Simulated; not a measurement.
# Bi6K18, a composed functional: a self-consistent calculation at fixed positions

Program: an electronic-structure code (development build), plane waves with its own PAW datasets. The cell is a slab in vacuum. It was generated, and needn't be a real material.

## Input

Lengths are in Å, energies in eV and positions fractional. Keys for the starting density, mixing and convergence are left out.

```yaml
crystal:
  lattice:
    - [6.010716, 0.0, 0.0]
    - [0.067299, 10.873055, 0.0]
    - [0.0, 0.0, 31.63028922]
  atoms:
    - { symbol: Bi, position: [0.768847, 0.246815, 0.38281024] }
    - { symbol: Bi, position: [0.227164, 0.273016, 0.54318511] }
    - { symbol: Bi, position: [0.700397, 0.264409, 0.72881189] }
    - { symbol: Bi, position: [0.698918, 0.740273, 0.26872976] }
    - { symbol: Bi, position: [0.319321, 0.727184, 0.44352363] }
    - { symbol: Bi, position: [0.780689, 0.768757, 0.6150182] }
    - { symbol: K, position: [0.232314, 0.264573, 0.32114165] }
    - { symbol: K, position: [0.741444, 0.258689, 0.50125249] }
    - { symbol: K, position: [0.204362, 0.260792, 0.66979906] }
    - { symbol: K, position: [0.215837, 0.718589, 0.32553217] }
    - { symbol: K, position: [0.702435, 0.757448, 0.48692987] }
    - { symbol: K, position: [0.248107, 0.715165, 0.67315355] }
    - { symbol: K, position: [0.708768, 0.602867, 0.3901884] }
    - { symbol: K, position: [0.282637, 0.586893, 0.55649658] }
    - { symbol: K, position: [0.722771, 0.587123, 0.73127024] }
    - { symbol: K, position: [0.725664, 0.035273, 0.26930723] }
    - { symbol: K, position: [0.231874, 0.083732, 0.43915021] }
    - { symbol: K, position: [0.788871, 0.041705, 0.60708433] }
    - { symbol: K, position: [0.728191, 0.896121, 0.38632561] }
    - { symbol: K, position: [0.262282, 0.917385, 0.54848032] }
    - { symbol: K, position: [0.696446, 0.900387, 0.71706886] }
    - { symbol: K, position: [0.746499, 0.4009, 0.2697316] }
    - { symbol: K, position: [0.285594, 0.397629, 0.43012745] }
    - { symbol: K, position: [0.698695, 0.423371, 0.6133977] }
kpoints:
  mp_grid: { grid: [3, 2, 1], shift: [0.5, 0.5, 0.0] }
magnetization:
  spin_polarized: false
scf:
  occupations: { method: cold, width: 0.0368 }
  lower_state_search: "off"
hamiltonian:
  pseudopotentials: { kind: paw }
  xc: { exchange: r2scan, correlation: pbesol }
efield:
  axis: 3
  dipole_correction: true
basis:
  ecutwfc: 500
```

## Result

- Free energy: -102383.7959 eV per cell, -4265.9915 eV per atom (its zero depends on the PAW datasets)
- Energy extrapolated to zero smearing: -102383.7959 eV per cell
- Valence electrons: 252
- k-points at the start of the run: 3
- Spin: not polarised

Electrons near each atom are the smooth valence density's integral over a sphere (radii in Å: Bi 1.40, K 1.40). The spheres may overlap, only waves up to 11 Å⁻¹ are summed, and the values aren't ionic charges.

| Atom | Electrons |
|---|---|
| Bi 1 | 12.88 |
| Bi 2 | 12.90 |
| Bi 3 | 12.79 |
| Bi 4 | 12.84 |
| Bi 5 | 13.01 |
| Bi 6 | 12.94 |
| K 7 | 7.84 |
| K 8 | 7.87 |
| K 9 | 7.83 |
| K 10 | 7.84 |
| K 11 | 7.96 |
| K 12 | 7.84 |
| K 13 | 7.87 |
| K 14 | 7.83 |
| K 15 | 7.82 |
| K 16 | 7.84 |
| K 17 | 7.82 |
| K 18 | 7.87 |
| K 19 | 7.84 |
| K 20 | 7.82 |
| K 21 | 7.82 |
| K 22 | 7.81 |
| K 23 | 7.84 |
| K 24 | 7.82 |

Long-wave Fourier components of the smooth valence density, as the integral over the cell of the density times exp(-iG·r), in electrons:

| h k l | d, Å | Re | Im |
|---|---|---|---|
| 0 0 1 | 31.630 | -154 | -3.89 |
| 0 0 2 | 15.815 | -5.81 | 3.10 |
| 0 1 0 | 10.873 | -7.01 | 5.54 |
| 0 0 3 | 10.543 | 42.8 | -2.35 |
| 0 1 1 | 10.283 | 10.6 | -3.86 |
| 0 1 -1 | 10.283 | -4.86 | -1.48 |
| 0 1 2 | 8.960 | 6.39 | -4.43 |
| 0 1 -2 | 8.960 | -0.55 | 0.06 |
| 0 0 4 | 7.908 | 9.85 | 4.87 |
| 0 1 3 | 7.569 | -13.6 | 8.45 |
| 0 1 -3 | 7.569 | 9.23 | -0.51 |
| 0 1 4 | 6.395 | -8.03 | -4.30 |
| 0 1 -4 | 6.395 | 4.98 | -3.20 |
| 0 0 5 | 6.326 | -10.5 | -4.09 |

This state isn't known to be the ground state.
